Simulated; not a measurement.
# Ga4Cl8H4, r2SCAN: a self-consistent calculation at fixed positions

Program: an electronic-structure code (development build), plane waves with its own PAW datasets. The cell is a known structure type with other elements put in, at an estimated volume, with no exact symmetry. It was generated, and needn't be a real material.

## Input

Lengths are in Å, energies in eV and positions fractional. Keys for the starting density, mixing and convergence are left out.

```yaml
crystal:
  lattice:
    - [6.27309033, 0.12018081, 0.04826162]
    - [3.02094668, -6.16237057, -0.00302228]
    - [0.53741741, -0.03319666, -9.70815056]
  atoms:
    - { symbol: Ga, position: [0.355819, 0.712176, 0.447923] }
    - { symbol: Ga, position: [0.921243, 0.735361, 0.063695] }
    - { symbol: Ga, position: [0.682522, 0.235906, 0.596476] }
    - { symbol: Ga, position: [0.086398, 0.252334, 0.926358] }
    - { symbol: Cl, position: [0.969196, 0.790468, 0.410055] }
    - { symbol: Cl, position: [0.239114, 0.780364, 0.081895] }
    - { symbol: Cl, position: [0.034266, 0.211984, 0.567493] }
    - { symbol: Cl, position: [0.763384, 0.222951, 0.910719] }
    - { symbol: Cl, position: [0.437965, 0.629746, 0.642615] }
    - { symbol: Cl, position: [0.911784, 0.633544, 0.854085] }
    - { symbol: Cl, position: [0.581807, 0.351849, 0.37118] }
    - { symbol: Cl, position: [0.051359, 0.359767, 0.152715] }
    - { symbol: H, position: [0.404578, 0.896161, 0.371805] }
    - { symbol: H, position: [0.695999, 0.894687, 0.114551] }
    - { symbol: H, position: [0.605521, 0.111116, 0.626016] }
    - { symbol: H, position: [0.286806, 0.113812, 0.861941] }
kpoints:
  mp_grid: { grid: [3, 3, 2], shift: [0.5, 0.5, 0.5] }
magnetization:
  spin_polarized: false
scf:
  occupations: { method: fermi_dirac }
  lower_state_search: "off"
hamiltonian:
  pseudopotentials: { kind: paw }
  xc: r2scan
basis:
  ecutwfc: 500
```

## Result

- Free energy: -23903.9490 eV per cell, -1493.9968 eV per atom (its zero depends on the PAW datasets)
- Energy extrapolated to zero smearing: -23903.9490 eV per cell
- Valence electrons: 112
- k-points at the start of the run: 9
- Spin: not polarised

Electrons near each atom are the smooth valence density's integral over a sphere (radii in Å: Ga 1.40, Cl 1.28, H 0.66). The spheres may overlap, only waves up to 11 Å⁻¹ are summed, and the values aren't ionic charges.

| Atom | Electrons |
|---|---|
| Ga 1 | 12.52 |
| Ga 2 | 12.42 |
| Ga 3 | 12.56 |
| Ga 4 | 12.44 |
| Cl 5 | 6.22 |
| Cl 6 | 6.26 |
| Cl 7 | 6.27 |
| Cl 8 | 6.29 |
| Cl 9 | 6.41 |
| Cl 10 | 6.29 |
| Cl 11 | 6.26 |
| Cl 12 | 6.22 |
| H 13 | 0.65 |
| H 14 | 0.72 |
| H 15 | 0.97 |
| H 16 | 0.79 |

Long-wave Fourier components of the smooth valence density, as its integral over the cell times exp(-iG·r), in electrons:

| h k l | d, Å | Re | Im |
|---|---|---|---|
| 0 0 1 | 9.712 | -0.60 | 3.35 |
| 0 1 0 | 6.219 | -10.3 | -0.94 |
| 1 0 0 | 5.681 | 18.4 | 2.68 |
| 1 1 0 | 5.510 | 17.9 | -1.00 |
| 0 1 1 | 5.258 | 18.5 | 1.17 |
| 0 1 -1 | 5.217 | -17.9 | -0.63 |
| 1 0 1 | 4.990 | 23.2 | -1.56 |
| 1 1 1 | 4.890 | -24.8 | 1.26 |
| 0 0 2 | 4.856 | 32.9 | -1.24 |
| 1 0 -1 | 4.822 | 39.0 | 1.45 |
| 1 1 -1 | 4.701 | -38.3 | -2.61 |
| 0 1 2 | 3.843 | 2.86 | 3.01 |
| 0 1 -2 | 3.812 | 1.38 | 5.88 |
| 1 0 2 | 3.765 | 15.1 | -1.74 |

This state isn't known to be the ground state.
